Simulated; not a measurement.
# W, r2SCAN0: a self-consistent calculation at fixed positions

Program: an electronic-structure code (development build), plane waves with its own PAW datasets. The system is an isolated atom, molecule or cluster in a periodic box.

## Input

Lengths are in Å, energies in eV and positions fractional. Keys for the starting density, mixing and convergence are left out.

```yaml
crystal:
  lattice:
    - [8.34515, 0.0, 0.0]
    - [0.0, 7.992542, 0.0]
    - [0.0, 0.0, 8.568116]
  atoms:
    - { symbol: W, position: [0.5, 0.5, 0.5], spin: 4.0 }
kpoints:
  mp_grid: { grid: [1, 1, 1], shift: [0, 0, 0] }
magnetization:
  spin_polarized: true
scf:
  occupations: { method: fermi_dirac }
hamiltonian:
  pseudopotentials: { kind: paw }
  xc: r2scan0
basis:
  ecutwfc: 500
```

## Result

- Free energy: -10385.8368 eV per cell, -10385.8368 eV per atom (its zero depends on the PAW datasets)
- Energy extrapolated to zero smearing: -10385.8368 eV per cell
- Valence electrons: 14
- k-points at the start of the run: 1
- Spin: collinear
- Total spin moment of the cell: about 6.0 μB

Electrons near each atom are the smooth valence density's integral over a sphere (radii in Å: W 1.40). The spheres may overlap, only waves up to 11 Å⁻¹ are summed, and the values aren't ionic charges. The spin moments are the program's own, from other spheres that don't overlap.

| Atom | Electrons | Spin moment, μB |
|---|---|---|
| W 1 | 12.11 | 5.98 |

Long-wave Fourier components of the smooth valence density, as its integral over the cell times exp(-iG·r), in electrons:

| h k l | d, Å | Re | Im |
|---|---|---|---|
| 0 0 1 | 8.568 | -12.8 | 0.00 |
| 1 0 0 | 8.345 | -12.7 | 0.00 |
| 0 1 0 | 7.992 | -12.6 | 0.00 |
| 1 0 1 | 5.978 | 11.7 | 0.00 |
| 1 0 -1 | 5.978 | 11.7 | 0.00 |
| 0 1 1 | 5.845 | 11.6 | 0.00 |
| 0 1 -1 | 5.845 | 11.6 | 0.00 |
| 1 1 0 | 5.772 | 11.5 | 0.00 |
| 1 -1 0 | 5.772 | 11.5 | 0.00 |
| 1 1 1 | 4.787 | -10.6 | 0.00 |
| 1 1 -1 | 4.787 | -10.6 | 0.00 |
| 1 -1 1 | 4.787 | -10.6 | 0.00 |
| 1 -1 -1 | 4.787 | -10.6 | 0.00 |
| 0 0 2 | 4.284 | 10.0 | 0.00 |

This state isn't known to be the ground state.
